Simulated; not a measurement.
# P2S2W2, a composed functional: a self-consistent calculation at fixed positions

Program: an electronic-structure code (development build), plane waves with its own PAW datasets. The cell is a known structure type with other elements put in, then strained and with its atoms displaced. It was generated, and needn't be a real material.

## Input

Lengths are in Å, energies in eV and positions fractional. Keys for the starting density, mixing and convergence are left out.

```yaml
crystal:
  lattice:
    - [3.745052, -0.005957, -0.03162]
    - [-0.005957, 3.772494, 0.031859]
    - [-0.066184, 0.066684, 7.789952]
  atoms:
    - { symbol: P, position: [0.023045, 0.078414, 0.014015] }
    - { symbol: P, position: [0.398243, 0.49632, 0.997235] }
    - { symbol: S, position: [0.529281, 0.009762, 0.654529] }
    - { symbol: S, position: [0.887797, 0.547516, 0.331293] }
    - { symbol: W, position: [0.504326, 0.009112, 0.233604], spin: 1.0 }
    - { symbol: W, position: [0.022195, 0.538449, 0.72958], spin: -1.0 }
kpoints:
  mp_grid: { grid: [5, 5, 3], shift: [0, 0, 0] }
magnetization:
  spin_polarized: true
scf:
  occupations: { method: fermi_dirac }
hamiltonian:
  pseudopotentials: { kind: paw }
  xc: { preset: r2scan0, exx: 0.283 }
basis:
  ecutwfc: 500
```

## Result

- Free energy: -24110.3364 eV per cell, -4018.3894 eV per atom (its zero depends on the PAW datasets)
- Energy extrapolated to zero smearing: -24110.3312 eV per cell
- Valence electrons: 50
- k-points at the start of the run: 38
- Spin: collinear
- Total spin moment of the cell: about -4.0 μB

Electrons near each atom are the smooth valence density's integral over a sphere (radii in Å: P 1.39, S 1.32, W 1.40). The spheres may overlap, only waves up to 11 Å⁻¹ are summed, and the values aren't ionic charges. The spin moments are the program's own, from other spheres that don't overlap.

| Atom | Electrons | Spin moment, μB |
|---|---|---|
| P 1 | 4.88 | 0.04 |
| P 2 | 4.88 | 0.08 |
| S 3 | 5.32 | 0.09 |
| S 4 | 5.41 | 0.06 |
| W 5 | 12.30 | -1.12 |
| W 6 | 12.03 | -1.83 |

Long-wave Fourier components of the smooth valence density, as its integral over the cell times exp(-iG·r), in electrons:

| h k l | d, Å | Re | Im |
|---|---|---|---|
| 0 0 1 | 7.788 | 2.65 | -0.61 |
| 0 0 2 | 3.894 | -15.8 | -4.94 |
| 0 1 0 | 3.772 | 0.14 | 1.26 |
| 1 0 0 | 3.745 | -0.44 | 0.12 |
| 0 1 1 | 3.418 | -0.21 | -12.9 |
| 1 0 -1 | 3.397 | -3.69 | -14.3 |
| 0 1 -1 | 3.373 | 2.87 | 9.31 |
| 1 0 1 | 3.353 | 1.84 | 8.53 |
| 0 1 2 | 2.733 | -0.59 | -6.20 |
| 1 0 -2 | 2.722 | 1.31 | -4.22 |
| 0 1 -2 | 2.687 | 0.39 | 1.79 |
| 1 0 2 | 2.677 | -0.85 | 1.69 |
| 1 -1 0 | 2.661 | -13.4 | -1.02 |
| 1 1 0 | 2.654 | -13.9 | 2.66 |

This state isn't known to be the ground state.
